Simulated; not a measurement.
# F6K2Ir, a composed functional: a self-consistent calculation at fixed positions

Program: an electronic-structure code (development build), plane waves with its own PAW datasets. The cell is strained, with displaced atoms. It was generated, and needn't be a real material.

## Input

Lengths are in Å, energies in eV and positions fractional. Keys for the starting density, mixing and convergence are left out.

```yaml
crystal:
  lattice:
    - [5.810279, -0.000279, 0.020421]
    - [-2.905381, 4.921205, -0.078803]
    - [0.016406, -0.063631, 4.609537]
  atoms:
    - { symbol: F, position: [0.157973, 0.864704, 0.254567] }
    - { symbol: F, position: [0.117017, 0.295536, 0.231435] }
    - { symbol: F, position: [0.654386, 0.822362, 0.205601] }
    - { symbol: F, position: [0.844312, 0.191554, 0.774825] }
    - { symbol: F, position: [0.330176, 0.18299, 0.765036] }
    - { symbol: F, position: [0.859091, 0.667313, 0.803467] }
    - { symbol: K, position: [0.352367, 0.679208, 0.682089] }
    - { symbol: K, position: [0.655246, 0.346438, 0.313066] }
    - { symbol: Ir, position: [0.986976, 0.985979, 0.004207] }
kpoints:
  mp_grid: { grid: [4, 4, 4], shift: [0.5, 0.5, 0.5] }
magnetization:
  spin_polarized: false
scf:
  occupations: { method: fermi_dirac }
  lower_state_search: "off"
hamiltonian:
  pseudopotentials: { kind: paw }
  xc:
    exchange: { pbe: { weight: 1.0, kappa: 0.787, mu: 0.1102 } }
    correlation: pbesol
basis:
  ecutwfc: 420
```

## Result

- Free energy: -19597.8444 eV per cell, -2177.5383 eV per atom (its zero depends on the PAW datasets)
- Energy extrapolated to zero smearing: -19597.7313 eV per cell
- Valence electrons: 77
- k-points at the start of the run: 32
- Spin: not polarised

Electrons near each atom are the smooth valence density's integral over a sphere (radii in Å: F 0.96, K 1.40, Ir 1.40). The spheres may overlap, only waves up to 11 Å⁻¹ are summed, and the values aren't ionic charges.

| Atom | Electrons |
|---|---|
| F 1 | 6.73 |
| F 2 | 6.77 |
| F 3 | 6.73 |
| F 4 | 6.66 |
| F 5 | 6.66 |
| F 6 | 6.79 |
| K 7 | 7.82 |
| K 8 | 7.83 |
| Ir 9 | 16.96 |

Long-wave Fourier components of the smooth valence density, as the integral over the cell of the density times exp(-iG·r), in electrons:

| h k l | d, Å | Re | Im |
|---|---|---|---|
| 1 0 0 | 5.003 | 14.6 | 1.58 |
| 1 -1 0 | 5.003 | 14.5 | -1.08 |
| 0 1 0 | 4.920 | 13.5 | -0.22 |
| 0 0 1 | 4.608 | 13.6 | -0.53 |
| 1 -1 1 | 3.424 | 14.4 | -1.77 |
| 0 1 -1 | 3.411 | 12.0 | 4.06 |
| 1 0 -1 | 3.403 | 13.9 | 4.56 |
| 1 0 1 | 3.376 | 14.5 | 2.84 |
| 1 -1 -1 | 3.356 | 13.9 | 2.87 |
| 0 1 1 | 3.318 | 13.7 | -0.82 |
| 2 -1 0 | 2.905 | 7.90 | -1.58 |
| 1 1 0 | 2.856 | 8.78 | -3.59 |
| 1 -2 0 | 2.856 | 8.80 | -0.63 |
| 2 0 0 | 2.502 | -3.41 | 0.98 |

This state isn't known to be the ground state.
